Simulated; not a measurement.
# Rh2Si2Pr, r2SCAN: a self-consistent calculation at fixed positions

Program: an electronic-structure code (development build), plane waves with its own PAW datasets. The cell is a known structure type with other elements put in, then strained and with its atoms displaced. It was generated, and needn't be a real material.

## Input

Lengths are in Å, energies in eV and positions fractional. Keys for the starting density, mixing and convergence are left out.

```yaml
crystal:
  lattice:
    - [0.039568, 4.215501, -0.016277]
    - [4.133355, 0.039568, 0.042412]
    - [2.036819, 2.146586, -4.885398]
  atoms:
    - { symbol: Rh, position: [0.776454, 0.250242, 0.488056] }
    - { symbol: Rh, position: [0.240091, 0.748256, 0.509831] }
    - { symbol: Si, position: [0.345202, 0.366249, 0.255879] }
    - { symbol: Si, position: [0.622314, 0.590442, 0.766805] }
    - { symbol: Pr, position: [0.98228, 0.990682, 0.006827] }
kpoints:
  mp_grid: { grid: [5, 5, 4], shift: [0.0, 0.5, 0.0] }
magnetization:
  spin_polarized: false
scf:
  occupations: { method: fermi_dirac, width: 0.0151 }
  lower_state_search: standard
hamiltonian:
  pseudopotentials: { kind: paw }
  xc: r2scan
basis:
  ecutwfc: 500
```

## Result

- Free energy: -21061.3202 eV per cell, -4212.2640 eV per atom (its zero depends on the PAW datasets)
- Energy extrapolated to zero smearing: -21061.3153 eV per cell
- Valence electrons: 55
- k-points at the start of the run: 51
- Spin: not polarised

Electrons near each atom are the smooth valence density's integral over a sphere (radii in Å: Rh 1.40, Si 1.40, Pr 1.40). The spheres may overlap, only waves up to 11 Å⁻¹ are summed, and the values aren't ionic charges.

| Atom | Electrons |
|---|---|
| Rh 1 | 16.56 |
| Rh 2 | 16.51 |
| Si 3 | 3.96 |
| Si 4 | 3.74 |
| Pr 5 | 10.39 |

Long-wave Fourier components of the smooth valence density, as its integral over the cell times exp(-iG·r), in electrons:

| h k l | d, Å | Re | Im |
|---|---|---|---|
| 0 0 1 | 4.898 | -18.9 | -0.60 |
| 1 0 1 | 3.883 | 3.37 | 0.49 |
| 1 0 0 | 3.860 | 8.01 | 0.45 |
| 0 1 0 | 3.836 | 4.48 | 0.04 |
| 0 1 1 | 3.780 | 3.34 | -0.07 |
| 1 1 1 | 2.979 | -13.9 | 1.96 |
| 1 -1 0 | 2.923 | -13.6 | 1.41 |
| 1 0 2 | 2.591 | 4.67 | 0.11 |
| 0 1 -1 | 2.588 | 6.48 | 0.60 |
| 1 0 -1 | 2.571 | 1.77 | 1.04 |
| 1 1 0 | 2.556 | 22.4 | -0.18 |
| 0 1 2 | 2.537 | 7.37 | -0.08 |
| 1 1 2 | 2.535 | 22.4 | -0.29 |
| 1 -1 1 | 2.532 | 22.5 | -0.90 |

This state isn't known to be the ground state.
